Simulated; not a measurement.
# Ru2Lu2, a composed functional: a self-consistent calculation at fixed positions

Program: an electronic-structure code (development build), plane waves with its own PAW datasets. The cell is strained, with displaced atoms. It was generated, and needn't be a real material.

## Input

Lengths are in Å, energies in eV and positions fractional. Keys for the starting density, mixing and convergence are left out.

```yaml
crystal:
  lattice:
    - [3.329686, -0.087257, -3.493575]
    - [-0.037277, 3.293699, 0.04998]
    - [3.124302, 0.012704, 3.288191]
  atoms:
    - { symbol: Ru, position: [0.976538, 0.555341, 0.517072] }
    - { symbol: Ru, position: [0.522255, 0.615119, 0.986724] }
    - { symbol: Lu, position: [0.035428, 0.996643, 0.051074] }
    - { symbol: Lu, position: [0.519993, 0.028346, 0.470048] }
kpoints:
  mp_grid: { grid: [4, 6, 4], shift: [0.5, 0.0, 0.0] }
magnetization:
  spin_polarized: false
scf:
  occupations: { method: fermi_dirac }
  lower_state_search: "off"
hamiltonian:
  pseudopotentials: { kind: paw }
  xc: { exchange: { rpbe: 0.38, b88: 0.62 }, correlation: pbe }
basis:
  ecutwfc: 420
```

## Result

- Free energy: -41301.1847 eV per cell, -10325.2962 eV per atom (its zero depends on the PAW datasets)
- Energy extrapolated to zero smearing: -41301.1413 eV per cell
- Valence electrons: 82
- k-points at the start of the run: 48
- Spin: not polarised

Electrons near each atom are the smooth valence density's integral over a sphere (radii in Å: Ru 1.40, Lu 1.40). The spheres may overlap, only waves up to 11 Å⁻¹ are summed, and the values aren't ionic charges.

| Atom | Electrons |
|---|---|
| Ru 1 | 15.25 |
| Ru 2 | 15.26 |
| Lu 3 | 23.28 |
| Lu 4 | 23.29 |

Long-wave Fourier components of the smooth valence density, as the integral over the cell of the density times exp(-iG·r), in electrons:

| h k l | d, Å | Re | Im |
|---|---|---|---|
| 1 0 0 | 4.818 | -0.38 | 1.74 |
| 0 0 1 | 4.530 | -0.66 | -8.04 |
| 1 0 -1 | 3.385 | 14.9 | -4.22 |
| 0 1 0 | 3.292 | 18.3 | 7.76 |
| 1 0 1 | 3.222 | 12.6 | -8.02 |
| 1 -1 0 | 2.766 | -0.88 | -4.13 |
| 1 1 0 | 2.673 | -2.44 | -3.25 |
| 0 1 1 | 2.668 | 0.17 | -3.50 |
| 0 1 -1 | 2.658 | 2.52 | 15.2 |
| 2 0 0 | 2.409 | 42.4 | -9.94 |
| 1 -1 -1 | 2.395 | 42.1 | 7.06 |
| 1 -1 1 | 2.328 | 38.6 | 3.02 |
| 1 1 -1 | 2.327 | 38.5 | -11.7 |
| 1 1 1 | 2.278 | 38.1 | -15.8 |

This state isn't known to be the ground state.
